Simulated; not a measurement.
# Y2Hg2, PBE: a self-consistent calculation at fixed positions

Program: an electronic-structure code (development build), plane waves with its own PAW datasets. The cell is strained, with displaced atoms. It was generated, and needn't be a real material.

## Input

Lengths are in Å, energies in eV and positions fractional. Keys for the starting density, mixing and convergence are left out.

```yaml
crystal:
  lattice:
    - [7.390442, 0.009898, -0.156881]
    - [0.004949, 3.624345, -0.022894]
    - [-0.078441, -0.022894, 3.49843]
  atoms:
    - { symbol: "Y", position: [0.240005, 0.52353, 0.49349] }
    - { symbol: "Y", position: [0.752038, 0.508519, 0.476695] }
    - { symbol: Hg, position: [0.002697, 0.016125, 0.016267] }
    - { symbol: Hg, position: [0.502118, 0.002406, 0.015703] }
kpoints:
  mp_grid: { grid: [3, 5, 5], shift: [0.0, 0.0, 0.0] }
magnetization:
  spin_polarized: false
scf:
  occupations: { method: cold, width: 0.152 }
  lower_state_search: "off"
hamiltonian:
  pseudopotentials: { kind: paw }
  xc: pbe
basis:
  ecutwfc: 420
```

## Result

- Free energy: -35325.9474 eV per cell, -8831.4869 eV per atom (its zero depends on the PAW datasets)
- Energy extrapolated to zero smearing: -35325.9377 eV per cell
- Valence electrons: 62
- k-points at the start of the run: 38
- Spin: not polarised

Electrons near each atom are the smooth valence density's integral over a sphere (radii in Å: Y 1.40, Hg 1.40). The spheres may overlap, only waves up to 11 Å⁻¹ are summed, and the values aren't ionic charges.

| Atom | Electrons |
|---|---|
| Y 1 | 8.91 |
| Y 2 | 8.91 |
| Hg 3 | 18.78 |
| Hg 4 | 18.73 |

Long-wave Fourier components of the smooth valence density, as its integral over the cell times exp(-iG·r), in electrons:

| h k l | d, Å | Re | Im |
|---|---|---|---|
| 1 0 0 | 7.385 | 0.72 | -0.05 |
| 2 0 0 | 3.692 | 16.1 | -1.54 |
| 0 1 0 | 3.624 | 16.0 | -0.39 |
| 0 0 1 | 3.496 | 15.7 | -4.00 |
| 1 1 0 | 3.256 | 0.02 | -1.21 |
| 1 -1 0 | 3.251 | -1.02 | 0.98 |
| 1 0 -1 | 3.214 | -1.02 | 0.07 |
| 1 0 1 | 3.108 | 0.15 | -0.07 |
| 2 0 -1 | 2.596 | 30.3 | 1.15 |
| 2 1 0 | 2.589 | 30.1 | -2.36 |
| 2 -1 0 | 2.583 | 30.0 | 1.88 |
| 0 1 -1 | 2.532 | 29.3 | -0.71 |
| 0 1 1 | 2.500 | 28.7 | -3.36 |
| 2 0 1 | 2.485 | 28.6 | -1.54 |

This state isn't known to be the ground state.
